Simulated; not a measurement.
# Cs4H4, Hartree-Fock: a self-consistent calculation at fixed positions

Program: an electronic-structure code (development build), plane waves with its own PAW datasets. The cell is strained, with displaced atoms. It was generated, and needn't be a real material.

## Input

Lengths are in Å, energies in eV and positions fractional. Keys for the starting density, mixing and convergence are left out.

```yaml
crystal:
  lattice:
    - [-6.491459, 3.189261, 3.251866]
    - [3.23071, -3.162834, 6.447266]
    - [3.292283, 3.263048, 0.019321]
  atoms:
    - { symbol: Cs, position: [0.027164, 0.946669, 0.028182] }
    - { symbol: Cs, position: [0.996153, 0.561498, 0.551022] }
    - { symbol: Cs, position: [0.504022, 0.853079, 0.27858] }
    - { symbol: Cs, position: [0.536471, 0.222419, 0.861094] }
    - { symbol: H, position: [0.220285, 0.386796, 0.057592] }
    - { symbol: H, position: [0.300028, 0.895759, 0.522135] }
    - { symbol: H, position: [0.725077, 0.092728, 0.32966] }
    - { symbol: H, position: [0.672847, 0.607169, 0.875457] }
kpoints:
  mp_grid: { grid: [1, 1, 2], shift: [0, 0, 0] }
magnetization:
  spin_polarized: false
scf:
  occupations: { method: fermi_dirac }
hamiltonian:
  pseudopotentials: { kind: paw }
  xc: hf
basis:
  ecutwfc: 420
```

## Result

The hybrid ran on the mesh above. Its free energy and density were then corrected to a 3×3×4 mesh, by adding the change that a PBE run showed between the two meshes.

- Free energy: -22484.4585 eV per cell, -2810.5573 eV per atom (its zero depends on the PAW datasets)
- Valence electrons: 40
- k-points at the start of the run: 2
- Spin: not polarised

Electrons near each atom are the smooth valence density's integral over a sphere (radii in Å: Cs 1.40, H 0.66). The spheres may overlap, only waves up to 11 Å⁻¹ are summed, and the values aren't ionic charges.

| Atom | Electrons |
|---|---|
| Cs 1 | 6.67 |
| Cs 2 | 6.66 |
| Cs 3 | 6.73 |
| Cs 4 | 6.68 |
| H 5 | 0.58 |
| H 6 | 0.67 |
| H 7 | 0.67 |
| H 8 | 0.59 |

Long-wave Fourier components of the smooth valence density, as its integral over the cell times exp(-iG·r), in electrons:

| h k l | d, Å | Re | Im |
|---|---|---|---|
| 0 1 0 | 7.765 | 5.81 | 3.80 |
| 1 0 0 | 7.469 | -0.90 | 0.67 |
| 1 -1 0 | 5.892 | -6.55 | -5.49 |
| 1 1 0 | 4.986 | -3.21 | 3.68 |
| 1 0 -1 | 4.430 | -1.11 | -1.63 |
| 0 0 1 | 4.424 | 2.75 | -0.82 |
| 1 -1 -1 | 3.951 | 1.07 | -3.25 |
| 0 1 -1 | 3.908 | 0.16 | 0.92 |
| 0 2 0 | 3.883 | 2.28 | 2.45 |
| 0 1 1 | 3.782 | 10.4 | -8.86 |
| 1 1 -1 | 3.752 | 12.0 | 2.35 |
| 2 0 0 | 3.734 | 12.9 | -4.16 |
| 1 -2 0 | 3.705 | 6.32 | 1.30 |
| 2 -1 0 | 3.607 | 4.10 | -3.48 |

This state isn't known to be the ground state.
